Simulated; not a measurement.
# AgAuTl4, a composed functional: a self-consistent calculation at fixed positions

Program: an electronic-structure code (development build), plane waves with its own PAW datasets. The cell is a crystal's, with a point defect. It was generated, and needn't be a real material.

## Input

Lengths are in Å, energies in eV and positions fractional. Keys for the starting density, mixing and convergence are left out.

```yaml
crystal:
  lattice:
    - [0.02875, 0.067876, 5.716156]
    - [3.718565, -3.675506, 2.832716]
    - [3.666823, 3.652513, -2.795444]
  atoms:
    - { symbol: Ag, position: [0.310068, 0.944228, 0.035741] }
    - { symbol: Au, position: [0.65919, 0.007423, 0.939783] }
    - { symbol: Tl, position: [0.649934, 0.517342, 0.839222] }
    - { symbol: Tl, position: [0.130644, 0.175281, 0.561545] }
    - { symbol: Tl, position: [0.37136, 0.483111, 0.221695] }
    - { symbol: Tl, position: [0.81474, 0.805469, 0.459192] }
kpoints:
  mp_grid: { grid: [4, 4, 4], shift: [0.0, 0.0, 0.0] }
magnetization:
  spin_polarized: false
scf:
  occupations: { method: fermi_dirac }
  lower_state_search: "off"
hamiltonian:
  pseudopotentials: { kind: paw }
  xc: { exchange: { b88: 0.59, pbe: 0.41 }, correlation: pbesol }
basis:
  ecutwfc: 420
```

## Result

- Free energy: -66741.0079 eV per cell, -11123.5013 eV per atom (its zero depends on the PAW datasets)
- Energy extrapolated to zero smearing: -66740.9478 eV per cell
- Valence electrons: 90
- k-points at the start of the run: 36
- Spin: not polarised

Electrons near each atom are the smooth valence density's integral over a sphere (radii in Å: Ag 1.40, Au 1.40, Tl 1.40). The spheres may overlap, only waves up to 11 Å⁻¹ are summed, and the values aren't ionic charges.

| Atom | Electrons |
|---|---|
| Ag 1 | 18.19 |
| Au 2 | 17.92 |
| Tl 3 | 11.30 |
| Tl 4 | 11.32 |
| Tl 5 | 11.26 |
| Tl 6 | 11.29 |

Long-wave Fourier components of the smooth valence density, as its integral over the cell times exp(-iG·r), in electrons:

| h k l | d, Å | Re | Im |
|---|---|---|---|
| 0 1 0 | 5.242 | 19.2 | 5.41 |
| 0 0 1 | 5.209 | 18.7 | 2.13 |
| 1 0 0 | 4.575 | -16.0 | 0.88 |
| 1 1 0 | 4.542 | -7.69 | -5.64 |
| 1 0 -1 | 4.497 | -10.6 | -2.91 |
| 1 1 -1 | 4.471 | -5.27 | -0.22 |
| 0 1 -1 | 3.697 | 9.22 | -0.05 |
| 0 1 1 | 3.692 | 18.2 | 7.76 |
| 1 0 1 | 2.889 | -31.7 | -0.70 |
| 1 -1 0 | 2.888 | 7.68 | 0.91 |
| 1 1 1 | 2.879 | 10.7 | -6.45 |
| 1 -1 -1 | 2.867 | -25.1 | -2.41 |
| 1 2 0 | 2.864 | -19.7 | -4.91 |
| 2 1 -1 | 2.857 | 3.69 | 1.18 |

This state isn't known to be the ground state.
